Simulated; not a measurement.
# CoFe2Pd, PBE: a self-consistent calculation at fixed positions

Program: an electronic-structure code (development build), plane waves with its own PAW datasets. The cell is a known structure type with other elements put in, at an estimated volume. It was generated, and needn't be a real material.

## Input

Lengths are in Å, energies in eV and positions fractional. Keys for the starting density, mixing and convergence are left out.

```yaml
crystal:
  lattice:
    - [3.55305487, 0.0, 0.0]
    - [0.0, 3.55305487, 0.0]
    - [0.0, 0.0, 3.55305487]
  atoms:
    - { symbol: Co, position: [0.0, 0.0, 0.0], spin: 2.11, spin_axis: [0.01302, -0.92117, -0.38894] }
    - { symbol: Fe, position: [0.0, 0.5, 0.5], spin: 2.81, spin_axis: [-0.24185, 0.89665, 0.37084] }
    - { symbol: Pd, position: [0.5, 0.0, 0.5] }
    - { symbol: Fe, position: [0.5, 0.5, 0.0], spin: 2.81, spin_axis: [0.70314, -0.68556, -0.18867] }
kpoints:
  mp_grid: { grid: [5, 5, 5], shift: [0.0, 0.0, 0.0] }
magnetization:
  noncollinear: true
  spin_orbit: false
scf:
  occupations: { method: fermi_dirac }
hamiltonian:
  pseudopotentials: { kind: paw }
  xc: pbe
basis:
  ecutwfc: 420
```

## Result

The moments were held by a constraint that the input above leaves out: spin_locking {"lock_directions": true}.

- Free energy: -21059.0786 eV per cell, -5264.7697 eV per atom (its zero depends on the PAW datasets)
- Energy extrapolated to zero smearing: -21058.9681 eV per cell
- Valence electrons: 67
- k-points at the start of the run: 27
- Spin: spinor wavefunctions
- Total spin moment of the cell: about (1.1, 0.5, 0.4) μB

Electrons near each atom are the smooth valence density's integral over a sphere (radii in Å: Co 1.39, Fe 1.40, Pd 1.40). The spheres may overlap, only waves up to 11 Å⁻¹ are summed, and the values aren't ionic charges. The spin moments are the program's own, under a smooth weight round each atom that overlaps its neighbours', so an atom can show some of a neighbour's spin and they needn't add up to the total.

| Atom | Electrons | Spin moment (x, y, z), μB |
|---|---|---|
| Co 1 | 17.20 | 0.01, 0.01, 0.00 |
| Fe 2 | 16.13 | -0.51, 1.91, 0.79 |
| Pd 3 | 17.91 | 0.07, 0.03, 0.03 |
| Fe 4 | 16.13 | 1.50, -1.46, -0.40 |

Long-wave Fourier components of the smooth valence density, as its integral over the cell times exp(-iG·r), in electrons:

| h k l | d, Å | Re | Im |
|---|---|---|---|
| 0 0 1 | 3.553 | 0.58 | 0.00 |
| 0 1 0 | 3.553 | 1.79 | 0.00 |
| 1 0 0 | 3.553 | 0.58 | 0.00 |
| 0 1 1 | 2.512 | 1.50 | 0.00 |
| 0 1 -1 | 2.512 | 1.50 | 0.00 |
| 1 0 1 | 2.512 | 0.90 | 0.00 |
| 1 0 -1 | 2.512 | 0.90 | 0.00 |
| 1 1 0 | 2.512 | 1.50 | 0.00 |
| 1 -1 0 | 2.512 | 1.50 | 0.00 |
| 1 1 1 | 2.051 | 34.5 | 0.00 |
| 1 1 -1 | 2.051 | 34.5 | 0.00 |
| 1 -1 1 | 2.051 | 34.5 | 0.00 |
| 1 -1 -1 | 2.051 | 34.5 | 0.00 |
| 0 0 2 | 1.776 | 29.3 | 0.00 |
